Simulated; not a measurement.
# PrO3Co, PBE: a self-consistent calculation at fixed positions

Program: an electronic-structure code (development build), plane waves with its own PAW datasets. The cell matches entry 4124853 of the Crystallography Open Database, at 1.048 times its volume per atom.

## Input

Lengths are in Å, energies in eV and positions fractional. Keys for the starting density, mixing and convergence are left out.

```yaml
crystal:
  lattice:
    - [3.840134, 0.0, 0.0]
    - [0.0, 3.840134, 0.0]
    - [0.0, 0.0, 3.840134]
  atoms:
    - { symbol: Pr, position: [0.0, 0.0, 0.0] }
    - { symbol: O, position: [0.5, 0.5, 0.0] }
    - { symbol: O, position: [0.0, 0.5, 0.5] }
    - { symbol: O, position: [0.5, 0.0, 0.5] }
    - { symbol: Co, position: [0.5, 0.5, 0.5] }
kpoints:
  mp_grid: { grid: [5, 5, 5], shift: [0.5, 0.5, 0.5] }
magnetization:
  spin_polarized: false
scf:
  occupations: { method: fermi_dirac }
  lower_state_search: "off"
hamiltonian:
  pseudopotentials: { kind: paw }
  xc: pbe
basis:
  ecutwfc: 420
```

## Result

- Free energy: -13765.5209 eV per cell, -2753.1042 eV per atom (its zero depends on the PAW datasets)
- Energy extrapolated to zero smearing: -13765.2707 eV per cell
- Valence electrons: 48
- k-points at the start of the run: 10
- Spin: not polarised

Electrons near each atom are the smooth valence density's integral over a sphere (radii in Å: Pr 1.40, O 0.95, Co 1.39). The spheres may overlap, only waves up to 11 Å⁻¹ are summed, and the values aren't ionic charges.

| Atom | Electrons |
|---|---|
| Pr 1 | 10.18 |
| O 2 | 5.67 |
| O 3 | 5.67 |
| O 4 | 5.67 |
| Co 5 | 17.84 |

Long-wave Fourier components of the smooth valence density, as the integral over the cell of the density times exp(-iG·r), in electrons:

| h k l | d, Å | Re | Im |
|---|---|---|---|
| 0 0 1 | 3.840 | -11.5 | 0.00 |
| 0 1 0 | 3.840 | -11.5 | 0.00 |
| 1 0 0 | 3.840 | -11.5 | 0.00 |
| 0 1 1 | 2.715 | 12.4 | 0.00 |
| 0 1 -1 | 2.715 | 12.4 | 0.00 |
| 1 0 1 | 2.715 | 12.4 | 0.00 |
| 1 0 -1 | 2.715 | 12.4 | 0.00 |
| 1 1 0 | 2.715 | 12.4 | 0.00 |
| 1 -1 0 | 2.715 | 12.4 | 0.00 |
| 1 1 1 | 2.217 | 3.12 | 0.00 |
| 1 1 -1 | 2.217 | 3.12 | 0.00 |
| 1 -1 1 | 2.217 | 3.12 | 0.00 |
| 1 -1 -1 | 2.217 | 3.12 | 0.00 |
| 0 0 2 | 1.920 | 19.8 | 0.00 |

This state isn't known to be the ground state. Spin polarisation was switched off, and a magnetic state may lie much lower.
